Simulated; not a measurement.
# Si4N6Na2, PBE: a self-consistent calculation at fixed positions

Program: an electronic-structure code (development build), plane waves with its own PAW datasets. The cell is disordered. It was generated, and needn't be a real material.

## Input

Lengths are in Å, energies in eV and positions fractional. Keys for the starting density, mixing and convergence are left out.

```yaml
crystal:
  lattice:
    - [4.275168, 0.55088, 0.022157]
    - [0.524992, 5.852639, -0.300913]
    - [-1.016523, -0.071999, 5.307299]
  atoms:
    - { symbol: Si, position: [0.153424, 0.69389, 0.697407] }
    - { symbol: Si, position: [0.280349, 0.040285, 0.946766] }
    - { symbol: Si, position: [0.657975, 0.607458, 0.519016] }
    - { symbol: Si, position: [0.516269, 0.670368, 0.077875] }
    - { symbol: "N", position: [0.609055, 0.337917, 0.927328] }
    - { symbol: "N", position: [0.910724, 0.545344, 0.909953] }
    - { symbol: "N", position: [0.208868, 0.343359, 0.763845] }
    - { symbol: "N", position: [0.968164, 0.006028, 0.177592] }
    - { symbol: "N", position: [0.740851, 0.879253, 0.911987] }
    - { symbol: "N", position: [0.208974, 0.762388, 0.345114] }
    - { symbol: Na, position: [0.77976, 0.104709, 0.571842] }
    - { symbol: Na, position: [0.141819, 0.365794, 0.303436] }
kpoints:
  mp_grid: { grid: [4, 3, 4], shift: [0.0, 0.0, 0.0] }
magnetization:
  spin_polarized: false
scf:
  occupations: { method: fermi_dirac }
  lower_state_search: "off"
hamiltonian:
  pseudopotentials: { kind: paw }
  xc: pbe
basis:
  ecutwfc: 420
```

## Result

- Free energy: -7804.8475 eV per cell, -650.4040 eV per atom (its zero depends on the PAW datasets)
- Energy extrapolated to zero smearing: -7804.7834 eV per cell
- Valence electrons: 64
- k-points at the start of the run: 26
- Spin: not polarised

Electrons near each atom are the smooth valence density's integral over a sphere (radii in Å: Si 1.40, N 1.02, Na 1.40). The spheres may overlap, only waves up to 11 Å⁻¹ are summed, and the values aren't ionic charges.

| Atom | Electrons |
|---|---|
| Si 1 | 4.13 |
| Si 2 | 3.78 |
| Si 3 | 3.71 |
| Si 4 | 4.07 |
| N 5 | 4.60 |
| N 6 | 4.76 |
| N 7 | 4.74 |
| N 8 | 4.61 |
| N 9 | 4.72 |
| N 10 | 4.76 |
| Na 11 | 8.56 |
| Na 12 | 8.62 |

Long-wave Fourier components of the smooth valence density, as the integral over the cell of the density times exp(-iG·r), in electrons:

| h k l | d, Å | Re | Im |
|---|---|---|---|
| 0 1 0 | 5.741 | -1.90 | -3.69 |
| 0 0 1 | 5.308 | 2.69 | 1.79 |
| 1 0 0 | 4.148 | 9.87 | 1.61 |
| 0 1 -1 | 3.983 | -3.94 | 2.61 |
| 0 1 1 | 3.817 | -0.62 | 2.93 |
| 1 1 0 | 3.746 | 0.21 | 7.07 |
| 1 0 -1 | 3.578 | 6.51 | 7.43 |
| 1 1 -1 | 3.362 | -1.20 | -1.20 |
| 1 -1 0 | 3.076 | 0.35 | 10.7 |
| 1 0 1 | 3.027 | -11.5 | -2.69 |
| 0 2 0 | 2.870 | 0.86 | 4.90 |
| 1 1 1 | 2.828 | -8.27 | -4.12 |
| 1 -1 -1 | 2.790 | 1.50 | -7.20 |
| 0 0 2 | 2.654 | -1.57 | 6.80 |

This state isn't known to be the ground state.
